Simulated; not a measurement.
# Bi2Rb2F12, a composed functional: a self-consistent calculation at fixed positions

Program: an electronic-structure code (development build), plane waves with its own PAW datasets. The cell is a known structure type with other elements put in, at an estimated volume, with no exact symmetry. It was generated, and needn't be a real material.

## Input

Lengths are in Å, energies in eV and positions fractional. Keys for the starting density, mixing and convergence are left out.

```yaml
crystal:
  lattice:
    - [5.40711695, 0.00247838, -0.05064632]
    - [0.00247838, 5.36422656, 0.15817084]
    - [-0.09718091, 0.30350351, 10.65300886]
  atoms:
    - { symbol: Bi, position: [0.950529, 0.026252, 0.251548] }
    - { symbol: Bi, position: [0.02254, 0.994353, 0.759907] }
    - { symbol: Rb, position: [0.528753, 0.504439, 0.002402] }
    - { symbol: Rb, position: [0.466198, 0.535577, 0.51666] }
    - { symbol: F, position: [0.264645, 0.703926, 0.25764] }
    - { symbol: F, position: [0.719959, 0.699307, 0.721299] }
    - { symbol: F, position: [0.691305, 0.295693, 0.242355] }
    - { symbol: F, position: [0.249648, 0.28552, 0.750889] }
    - { symbol: F, position: [0.306391, 0.132639, 0.116675] }
    - { symbol: F, position: [0.098342, 0.755067, 0.885175] }
    - { symbol: F, position: [0.715072, 0.846057, 0.095566] }
    - { symbol: F, position: [0.905702, 0.264844, 0.889688] }
    - { symbol: F, position: [0.763115, 0.081151, 0.616029] }
    - { symbol: F, position: [0.881261, 0.747374, 0.390826] }
    - { symbol: F, position: [0.303429, 0.87386, 0.615396] }
    - { symbol: F, position: [0.11112, 0.32782, 0.397073] }
kpoints:
  mp_grid: { grid: [4, 4, 2], shift: [0.5, 0.0, 0.0] }
magnetization:
  spin_polarized: false
scf:
  occupations: { method: fermi_dirac, width: 0.0466 }
  lower_state_search: "off"
hamiltonian:
  pseudopotentials: { kind: paw }
  xc: { exchange: r2scan, correlation: pbesol }
basis:
  ecutwfc: 500
```

## Result

- Free energy: -41152.2168 eV per cell, -2572.0135 eV per atom (its zero depends on the PAW datasets)
- Energy extrapolated to zero smearing: -41152.2049 eV per cell
- Valence electrons: 132
- k-points at the start of the run: 16
- Spin: not polarised

Electrons near each atom are the smooth valence density's integral over a sphere (radii in Å: Bi 1.40, Rb 1.40, F 0.96). The spheres may overlap, only waves up to 11 Å⁻¹ are summed, and the values aren't ionic charges.

| Atom | Electrons |
|---|---|
| Bi 1 | 12.44 |
| Bi 2 | 12.97 |
| Rb 3 | 7.51 |
| Rb 4 | 7.52 |
| F 5 | 6.57 |
| F 6 | 6.63 |
| F 7 | 6.69 |
| F 8 | 6.72 |
| F 9 | 6.59 |
| F 10 | 6.80 |
| F 11 | 6.64 |
| F 12 | 6.68 |
| F 13 | 6.66 |
| F 14 | 6.66 |
| F 15 | 6.66 |
| F 16 | 6.59 |

Long-wave Fourier components of the smooth valence density, as its integral over the cell times exp(-iG·r), in electrons:

| h k l | d, Å | Re | Im |
|---|---|---|---|
| 0 0 1 | 10.638 | -0.35 | 1.70 |
| 1 0 0 | 5.406 | 20.1 | 1.79 |
| 0 1 0 | 5.357 | 16.9 | 2.85 |
| 0 0 2 | 5.319 | -25.4 | -2.36 |
| 0 1 1 | 4.900 | -1.03 | -0.57 |
| 1 0 -1 | 4.856 | -4.90 | -1.53 |
| 1 0 1 | 4.784 | 3.71 | 5.87 |
| 0 1 -1 | 4.677 | 4.19 | -6.93 |
| 0 1 2 | 3.889 | -18.9 | -13.1 |
| 1 0 -2 | 3.827 | -25.3 | -26.2 |
| 1 1 0 | 3.809 | 21.6 | 0.32 |
| 1 -1 0 | 3.802 | 26.4 | 6.25 |
| 1 0 2 | 3.757 | -18.6 | 27.2 |
| 0 1 -2 | 3.670 | -21.9 | 20.5 |

This state isn't known to be the ground state.
